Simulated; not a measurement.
# Ti2PrGe2, r2SCAN +U with spin-orbit coupling: a self-consistent calculation at fixed positions

Program: an electronic-structure code (development build), plane waves with its own PAW datasets. The cell is a known structure type with other elements put in, at an estimated volume. It was generated, and needn't be a real material.

## Input

Lengths are in Å, energies in eV and positions fractional. Keys for the starting density, mixing and convergence are left out.

```yaml
crystal:
  lattice:
    - [0.0, 4.137182, 0.0]
    - [4.137182, 0.0, 0.0]
    - [2.068591, 2.068591, -5.376806]
  atoms:
    - { symbol: Ti, position: [0.75, 0.25, 0.5], spin: 1, spin_axis: [0.33794, 0.33794, -0.8784] }
    - { symbol: Ti, position: [0.25, 0.75, 0.5], spin: -1, spin_axis: [0.33794, 0.33794, -0.8784] }
    - { symbol: Pr, position: [0.0, 0.0, 0.0], spin: 2, spin_axis: [0.33794, 0.33794, -0.8784] }
    - { symbol: Ge, position: [0.378, 0.378, 0.244] }
    - { symbol: Ge, position: [0.622, 0.622, 0.756] }
kpoints:
  mp_grid: { grid: [5, 5, 4], shift: [0.5, 0.5, 0.0] }
magnetization:
  noncollinear: true
  spin_orbit: true
scf:
  occupations: { method: fermi_dirac, width: 0.0384 }
hamiltonian:
  pseudopotentials: { kind: paw_fr }
  xc: r2scan
  hubbard:
    projectors: all-electron-ortho-atomic
    sites:
      - { species: Pr, l: f, u_eff: 6.79 }
      - { species: Ti, l: d, u_eff: 3.31 }
basis:
  ecutwfc: 500
```

## Result

- Free energy: -20537.6043 eV per cell, -4107.5209 eV per atom (its zero depends on the PAW datasets)
- Energy extrapolated to zero smearing: -20537.6034 eV per cell
- Valence electrons: 65
- k-points at the start of the run: 60
- Spin: spinor wavefunctions
- Total spin moment of the cell: about (1.7, 1.7, -4.4) μB

Electrons near each atom are the smooth valence density's integral over a sphere (radii in Å: Ti 1.40, Pr 1.40, Ge 1.40). The spheres may overlap, only waves up to 11 Å⁻¹ are summed, and the values aren't ionic charges. The spin moments are the program's own, under a smooth weight round each atom that overlaps its neighbours', so an atom can show some of a neighbour's spin and they needn't add up to the total.

| Atom | Electrons | Spin moment (x, y, z), μB |
|---|---|---|
| Ti 1 | 11.20 | 0.37, 0.37, -0.97 |
| Ti 2 | 11.20 | 0.37, 0.37, -0.97 |
| Pr 3 | 10.42 | 0.64, 0.64, -1.66 |
| Ge 4 | 13.52 | -0.01, -0.01, 0.02 |
| Ge 5 | 13.52 | -0.01, -0.01, 0.02 |

Eigenvalues of the Hubbard occupation matrices (spin and orbital together):

- Ti 1 3d: 0.06 0.08 0.16 0.17 0.21 0.21 0.32 0.34 0.62 0.73
- Ti 2 3d: 0.06 0.08 0.16 0.17 0.21 0.21 0.32 0.33 0.62 0.73
- Pr 3 4f: 0.00 0.00 0.00 0.00 0.00 0.00 0.01 0.01 0.01 0.01 0.01 0.01 1.00 1.00

Long-wave Fourier components of the smooth valence density, as its integral over the cell times exp(-iG·r), in electrons:

| h k l | d, Å | Re | Im |
|---|---|---|---|
| 0 0 1 | 5.377 | -9.55 | 0.00 |
| 0 1 0 | 3.861 | -8.43 | 0.00 |
| 0 1 1 | 3.861 | -8.43 | 0.00 |
| 1 0 0 | 3.861 | -8.43 | 0.00 |
| 1 0 1 | 3.861 | -8.43 | 0.00 |
| 1 1 1 | 2.925 | 10.3 | 0.00 |
| 1 -1 0 | 2.925 | 10.3 | 0.00 |
| 0 1 2 | 2.709 | 17.0 | 0.00 |
| 0 1 -1 | 2.709 | 17.0 | 0.00 |
| 1 0 2 | 2.709 | 17.0 | 0.00 |
| 1 0 -1 | 2.709 | 17.0 | 0.00 |
| 0 0 2 | 2.688 | -0.51 | 0.00 |
| 1 1 0 | 2.570 | 17.7 | 0.00 |
| 1 1 2 | 2.570 | 17.7 | 0.00 |

This state isn't known to be the ground state. An open f shell has many self-consistent states, and a run often ends in a higher one.
